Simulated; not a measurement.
# EuCuGa3, PBE with spin-orbit coupling: a self-consistent calculation at fixed positions

Program: an electronic-structure code (development build), plane waves with its own PAW datasets. The cell is strained, with displaced atoms. It was generated, and needn't be a real material.

## Input

Lengths are in Å, energies in eV and positions fractional. Keys for the starting density, mixing and convergence are left out.

```yaml
crystal:
  lattice:
    - [-0.00669, 4.221869, 0.015099]
    - [4.218288, -0.00669, -0.013287]
    - [2.122475, 2.08864, -5.296283]
  atoms:
    - { symbol: Eu, position: [0.143217, 0.218685, 0.728595], spin: 7, spin_axis: [-0.00158, 0.99999, 0.00358] }
    - { symbol: Cu, position: [0.564576, 0.530804, 0.922007], spin: 1, spin_axis: [-0.00158, 0.99999, 0.00358] }
    - { symbol: Ga, position: [0.806372, 0.473761, 0.283085] }
    - { symbol: Ga, position: [0.390782, 0.908558, 0.221837] }
    - { symbol: Ga, position: [0.698151, 0.717961, 0.533718] }
kpoints:
  mp_grid: { grid: [5, 5, 4], shift: [0.5, 0.0, 0.5] }
magnetization:
  noncollinear: true
  spin_orbit: true
scf:
  occupations: { method: fermi_dirac }
hamiltonian:
  pseudopotentials: { kind: paw_fr }
  xc: pbe
basis:
  ecutwfc: 420
```

## Result

- Free energy: -26750.3627 eV per cell, -5350.0725 eV per atom (its zero depends on the PAW datasets)
- Energy extrapolated to zero smearing: -26750.2966 eV per cell
- Valence electrons: 75
- k-points at the start of the run: 100
- Spin: spinor wavefunctions
- Total spin moment of the cell: about (-2.9, -1.0, -6.0) μB

Electrons near each atom are the smooth valence density's integral over a sphere (radii in Å: Eu 1.40, Cu 1.40, Ga 1.40). The spheres may overlap, only waves up to 11 Å⁻¹ are summed, and the values aren't ionic charges. The spin moments are the program's own, under a smooth weight round each atom that overlaps its neighbours', so an atom can show some of a neighbour's spin and they needn't add up to the total.

| Atom | Electrons | Spin moment (x, y, z), μB |
|---|---|---|
| Eu 1 | 14.82 | -2.69, -0.94, -5.54 |
| Cu 2 | 18.87 | 0.00, 0.00, 0.00 |
| Ga 3 | 12.39 | 0.00, 0.00, 0.00 |
| Ga 4 | 12.10 | 0.00, 0.00, 0.01 |
| Ga 5 | 12.85 | 0.00, 0.00, 0.00 |

Long-wave Fourier components of the smooth valence density, as its integral over the cell times exp(-iG·r), in electrons:

| h k l | d, Å | Re | Im |
|---|---|---|---|
| 0 0 1 | 5.297 | 1.98 | 1.91 |
| 1 0 0 | 3.932 | -15.2 | 10.1 |
| 0 1 1 | 3.928 | 3.16 | -8.47 |
| 1 0 1 | 3.912 | -5.83 | -1.95 |
| 0 1 0 | 3.910 | -17.1 | 5.54 |
| 1 -1 0 | 2.989 | 18.2 | -6.47 |
| 1 1 1 | 2.979 | 13.7 | 0.81 |
| 1 0 -1 | 2.718 | -16.1 | -7.25 |
| 0 1 2 | 2.716 | -8.71 | -2.61 |
| 0 1 -1 | 2.699 | -16.1 | 0.29 |
| 1 0 2 | 2.699 | -19.4 | 7.37 |
| 0 0 2 | 2.648 | -8.59 | 6.11 |
| 1 -1 -1 | 2.614 | 12.6 | -30.4 |
| 1 1 0 | 2.597 | -5.58 | -34.3 |

This state isn't known to be the ground state.
